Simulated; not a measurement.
# BaF6Cr, a composed functional: a self-consistent calculation at fixed positions

Program: an electronic-structure code (development build), plane waves with its own PAW datasets. The cell is strained, with displaced atoms. It was generated, and needn't be a real material.

## Input

Lengths are in Å, energies in eV and positions fractional. Keys for the starting density, mixing and convergence are left out.

```yaml
crystal:
  lattice:
    - [3.749296, 2.162188, 2.432761]
    - [-3.749165, 2.161568, 2.433111]
    - [-0.000472, -4.320593, 2.430124]
  atoms:
    - { symbol: Ba, position: [0.450907, 0.482531, 0.517978] }
    - { symbol: F, position: [0.295445, 0.889806, 0.285849] }
    - { symbol: F, position: [0.313462, 0.246918, 0.864604] }
    - { symbol: F, position: [0.924068, 0.264948, 0.273049] }
    - { symbol: F, position: [0.715507, 0.041523, 0.747289] }
    - { symbol: F, position: [0.099941, 0.772143, 0.828615] }
    - { symbol: F, position: [0.792599, 0.763092, 0.142282] }
    - { symbol: Cr, position: [0.028799, 0.025078, 0.040173] }
kpoints:
  mp_grid: { grid: [4, 4, 4], shift: [0.0, 0.0, 0.0] }
magnetization:
  spin_polarized: false
scf:
  occupations: { method: fermi_dirac }
  lower_state_search: "off"
hamiltonian:
  pseudopotentials: { kind: paw }
  xc: { exchange: r2scan, correlation: pbe }
basis:
  ecutwfc: 500
```

## Result

- Free energy: -14211.0337 eV per cell, -1776.3792 eV per atom (its zero depends on the PAW datasets)
- Energy extrapolated to zero smearing: -14210.9126 eV per cell
- Valence electrons: 66
- k-points at the start of the run: 36
- Spin: not polarised

Electrons near each atom are the smooth valence density's integral over a sphere (radii in Å: Ba 1.40, F 0.96, Cr 1.40). The spheres may overlap, only waves up to 11 Å⁻¹ are summed, and the values aren't ionic charges.

| Atom | Electrons |
|---|---|
| Ba 1 | 7.33 |
| F 2 | 6.75 |
| F 3 | 6.76 |
| F 4 | 6.79 |
| F 5 | 6.71 |
| F 6 | 6.84 |
| F 7 | 6.76 |
| Cr 8 | 15.54 |

Long-wave Fourier components of the smooth valence density, as its integral over the cell times exp(-iG·r), in electrons:

| h k l | d, Å | Re | Im |
|---|---|---|---|
| 0 1 0 | 4.851 | 17.4 | -0.05 |
| 1 0 0 | 4.851 | 12.1 | -4.34 |
| 0 0 1 | 4.844 | 13.8 | -2.84 |
| 1 -1 0 | 3.749 | 12.6 | -1.09 |
| 1 0 -1 | 3.745 | 13.0 | 5.48 |
| 0 1 -1 | 3.744 | 11.0 | 2.32 |
| 1 1 0 | 3.180 | 10.2 | 1.83 |
| 0 1 1 | 3.180 | 15.4 | 0.88 |
| 1 0 1 | 3.179 | 16.3 | -7.47 |
| 1 -1 -1 | 2.965 | 10.8 | -5.59 |
| 1 -1 1 | 2.965 | 14.0 | -5.02 |
| 1 1 -1 | 2.963 | 19.4 | 4.04 |
| 1 1 1 | 2.432 | -17.1 | 0.10 |
| 0 2 0 | 2.425 | -4.27 | 3.23 |

This state isn't known to be the ground state.
